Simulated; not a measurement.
# Lu4I4O4, PBE: a self-consistent calculation at fixed positions

Program: an electronic-structure code (development build), plane waves with its own PAW datasets. The cell is strained, with displaced atoms. It was generated, and needn't be a real material.

## Input

Lengths are in Å, energies in eV and positions fractional. Keys for the starting density, mixing and convergence are left out.

```yaml
crystal:
  lattice:
    - [7.553045, 0.003419, 0.047329]
    - [0.00171, 3.718169, -0.004019]
    - [3.832879, -0.007863, 9.113354]
  atoms:
    - { symbol: Lu, position: [0.170772, 0.737689, 0.394119] }
    - { symbol: Lu, position: [0.686114, 0.767191, 0.391262] }
    - { symbol: Lu, position: [0.316756, 0.262639, 0.625353] }
    - { symbol: Lu, position: [0.815813, 0.242196, 0.606798] }
    - { symbol: I, position: [0.028736, 0.259417, 0.198142] }
    - { symbol: I, position: [0.534698, 0.215516, 0.17926] }
    - { symbol: I, position: [0.468393, 0.755942, 0.83173] }
    - { symbol: I, position: [0.996421, 0.749097, 0.808335] }
    - { symbol: O, position: [0.135104, 0.233238, 0.503212] }
    - { symbol: O, position: [0.613273, 0.236259, 0.501689] }
    - { symbol: O, position: [0.38438, 0.751454, 0.482475] }
    - { symbol: O, position: [0.866842, 0.741228, 0.485108] }
kpoints:
  mp_grid: { grid: [3, 5, 2], shift: [0.5, 0.0, 0.0] }
magnetization:
  spin_polarized: false
scf:
  occupations: { method: fermi_dirac }
  lower_state_search: "off"
hamiltonian:
  pseudopotentials: { kind: paw }
  xc: pbe
basis:
  ecutwfc: 420
```

## Result

- Free energy: -91270.3019 eV per cell, -7605.8585 eV per atom (its zero depends on the PAW datasets)
- Energy extrapolated to zero smearing: -91270.3019 eV per cell
- Valence electrons: 192
- k-points at the start of the run: 16
- Spin: not polarised

Electrons near each atom are the smooth valence density's integral over a sphere (radii in Å: Lu 1.40, I 1.40, O 0.95). The spheres may overlap, only waves up to 11 Å⁻¹ are summed, and the values aren't ionic charges.

| Atom | Electrons |
|---|---|
| Lu 1 | 23.31 |
| Lu 2 | 23.58 |
| Lu 3 | 23.15 |
| Lu 4 | 23.14 |
| I 5 | 15.22 |
| I 6 | 15.17 |
| I 7 | 15.15 |
| I 8 | 15.19 |
| O 9 | 5.84 |
| O 10 | 5.88 |
| O 11 | 5.81 |
| O 12 | 5.92 |

Long-wave Fourier components of the smooth valence density, as its integral over the cell times exp(-iG·r), in electrons:

| h k l | d, Å | Re | Im |
|---|---|---|---|
| 0 0 1 | 9.089 | -70.0 | 0.09 |
| 1 0 1 | 7.006 | 0.65 | -4.19 |
| 1 0 0 | 6.944 | 1.16 | -1.23 |
| 1 0 2 | 4.755 | -2.37 | 6.81 |
| 1 0 -1 | 4.698 | -9.09 | -1.29 |
| 0 0 2 | 4.545 | -0.56 | 3.24 |
| 2 0 1 | 3.776 | 6.15 | -0.75 |
| 0 1 0 | 3.718 | 2.99 | 0.27 |
| 2 0 2 | 3.503 | 6.04 | 4.41 |
| 2 0 0 | 3.472 | -4.82 | -5.46 |
| 0 1 -1 | 3.444 | -7.27 | 1.97 |
| 0 1 1 | 3.439 | 7.69 | -2.19 |
| 1 0 3 | 3.292 | -0.99 | -3.20 |
| 1 1 1 | 3.284 | -0.02 | -0.10 |

This state isn't known to be the ground state.
